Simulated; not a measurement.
# F6Cs2Zr, PBE with spin-orbit coupling: a self-consistent calculation at fixed positions

Program: an electronic-structure code (development build), plane waves with its own PAW datasets. The cell is a known structure type with other elements put in, at an estimated volume. It was generated, and needn't be a real material.

## Input

Lengths are in Å, energies in eV and positions fractional. Keys for the starting density, mixing and convergence are left out.

```yaml
crystal:
  lattice:
    - [6.287643, 0.0, 0.0]
    - [-3.143821, 5.445262, 0.0]
    - [0.0, 0.0, 4.919876]
  atoms:
    - { symbol: F, position: [0.167, 0.833, 0.206] }
    - { symbol: F, position: [0.167, 0.334, 0.206] }
    - { symbol: F, position: [0.666, 0.833, 0.206] }
    - { symbol: F, position: [0.833, 0.167, 0.794] }
    - { symbol: F, position: [0.334, 0.167, 0.794] }
    - { symbol: F, position: [0.833, 0.666, 0.794] }
    - { symbol: Cs, position: [0.3333, 0.6667, 0.691] }
    - { symbol: Cs, position: [0.6667, 0.3333, 0.309] }
    - { symbol: Zr, position: [0.0, 0.0, 0.0] }
kpoints:
  mp_grid: { grid: [4, 4, 4], shift: [0.0, 0.0, 0.5] }
magnetization:
  noncollinear: true
  spin_orbit: true
scf:
  occupations: { method: cold, width: 0.2949 }
hamiltonian:
  pseudopotentials: { kind: paw_fr }
  xc: pbe
basis:
  ecutwfc: 420
```

## Result

- Free energy: -20398.4979 eV per cell, -2266.4998 eV per atom (its zero depends on the PAW datasets)
- Energy extrapolated to zero smearing: -20398.4979 eV per cell
- Valence electrons: 72
- k-points at the start of the run: 20
- Spin: spinor wavefunctions, with every site's spin moment under 0.01 μB

Electrons near each atom are the smooth valence density's integral over a sphere (radii in Å: F 0.96, Cs 1.40, Zr 1.40). The spheres may overlap, only waves up to 11 Å⁻¹ are summed, and the values aren't ionic charges.

| Atom | Electrons |
|---|---|
| F 1 | 6.70 |
| F 2 | 6.70 |
| F 3 | 6.70 |
| F 4 | 6.70 |
| F 5 | 6.70 |
| F 6 | 6.70 |
| Cs 7 | 6.72 |
| Cs 8 | 6.72 |
| Zr 9 | 10.17 |

Long-wave Fourier components of the smooth valence density, as its integral over the cell times exp(-iG·r), in electrons:

| h k l | d, Å | Re | Im |
|---|---|---|---|
| 0 1 0 | 5.445 | 9.25 | 0.00 |
| 1 0 0 | 5.445 | 9.25 | 0.00 |
| 1 -1 0 | 5.445 | 9.24 | 0.00 |
| 0 0 1 | 4.920 | 15.1 | 0.00 |
| 0 1 1 | 3.651 | 13.4 | 0.00 |
| 0 1 -1 | 3.651 | 6.80 | 0.00 |
| 1 0 1 | 3.651 | 6.80 | 0.00 |
| 1 0 -1 | 3.651 | 13.4 | 0.00 |
| 1 -1 1 | 3.651 | 13.4 | 0.00 |
| 1 -1 -1 | 3.651 | 6.80 | 0.00 |
| 1 1 0 | 3.144 | 1.30 | 0.00 |
| 1 -2 0 | 3.144 | 1.30 | 0.00 |
| 2 -1 0 | 3.144 | 1.30 | 0.00 |
| 0 2 0 | 2.723 | -12.9 | 0.00 |

This state isn't known to be the ground state.
